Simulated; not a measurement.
# VH6, r2SCAN: a self-consistent calculation at fixed positions

Program: an electronic-structure code (development build), plane waves with its own PAW datasets. The system is an isolated atom, molecule or cluster in a periodic box.

## Input

Lengths are in Å, energies in eV and positions fractional. Keys for the starting density, mixing and convergence are left out.

```yaml
crystal:
  lattice:
    - [14.366756, 0.0, 0.0]
    - [0.0, 14.366756, 0.0]
    - [0.0, 0.0, 14.366756]
  atoms:
    - { symbol: V, position: [0.5, 0.5, 0.5], spin: 2 }
    - { symbol: H, position: [0.625520993, 0.5, 0.5] }
    - { symbol: H, position: [0.5, 0.625520993, 0.5] }
    - { symbol: H, position: [0.374479007, 0.5, 0.5] }
    - { symbol: H, position: [0.5, 0.374479007, 0.5] }
    - { symbol: H, position: [0.5, 0.5, 0.625520993] }
    - { symbol: H, position: [0.5, 0.5, 0.374479007] }
kpoints:
  mp_grid: { grid: [1, 1, 1], shift: [0.0, 0.0, 0.0] }
magnetization:
  spin_polarized: true
scf:
  occupations: { method: fermi_dirac, width: 0.0955 }
hamiltonian:
  pseudopotentials: { kind: paw }
  xc: r2scan
total_charge: 1
basis:
  ecutwfc: 500
```

## Result

- Free energy: -2995.5575 eV per cell, -427.9368 eV per atom (its zero depends on the PAW datasets)
- Energy extrapolated to zero smearing: -2995.5567 eV per cell
- Valence electrons: 18
- k-points at the start of the run: 1 (the crystal's symmetry wasn't imposed)
- Spin: collinear
- Total spin moment of the cell: about -2.0 μB

Electrons near each atom are the smooth valence density's integral over a sphere (radii in Å: V 1.40, H 0.66). The spheres may overlap, only waves up to 11 Å⁻¹ are summed, and the values aren't ionic charges. The spin moments are the program's own, from other spheres that don't overlap.

| Atom | Electrons | Spin moment, μB |
|---|---|---|
| V 1 | 12.02 | 1.17 |
| H 2 | 0.53 | -0.40 |
| H 3 | 0.53 | -0.40 |
| H 4 | 0.53 | -0.40 |
| H 5 | 0.53 | -0.40 |
| H 6 | 0.53 | -0.40 |
| H 7 | 0.53 | -0.40 |

Long-wave Fourier components of the smooth valence density, as its integral over the cell times exp(-iG·r), in electrons:

| h k l | d, Å | Re | Im |
|---|---|---|---|
| 0 0 1 | 14.367 | -17.1 | 0.00 |
| 0 1 0 | 14.367 | -17.1 | 0.00 |
| 1 0 0 | 14.367 | -17.1 | 0.00 |
| 0 1 1 | 10.159 | 16.2 | 0.00 |
| 0 1 -1 | 10.159 | 16.3 | 0.00 |
| 1 0 1 | 10.159 | 16.2 | 0.00 |
| 1 0 -1 | 10.159 | 16.3 | 0.00 |
| 1 1 0 | 10.159 | 16.2 | 0.00 |
| 1 -1 0 | 10.159 | 16.3 | 0.00 |
| 1 1 1 | 8.295 | -15.4 | 0.00 |
| 1 1 -1 | 8.295 | -15.4 | 0.00 |
| 1 -1 1 | 8.295 | -15.4 | 0.00 |
| 1 -1 -1 | 8.295 | -15.4 | 0.00 |
| 0 0 2 | 7.183 | 14.9 | 0.00 |

This state isn't known to be the ground state.
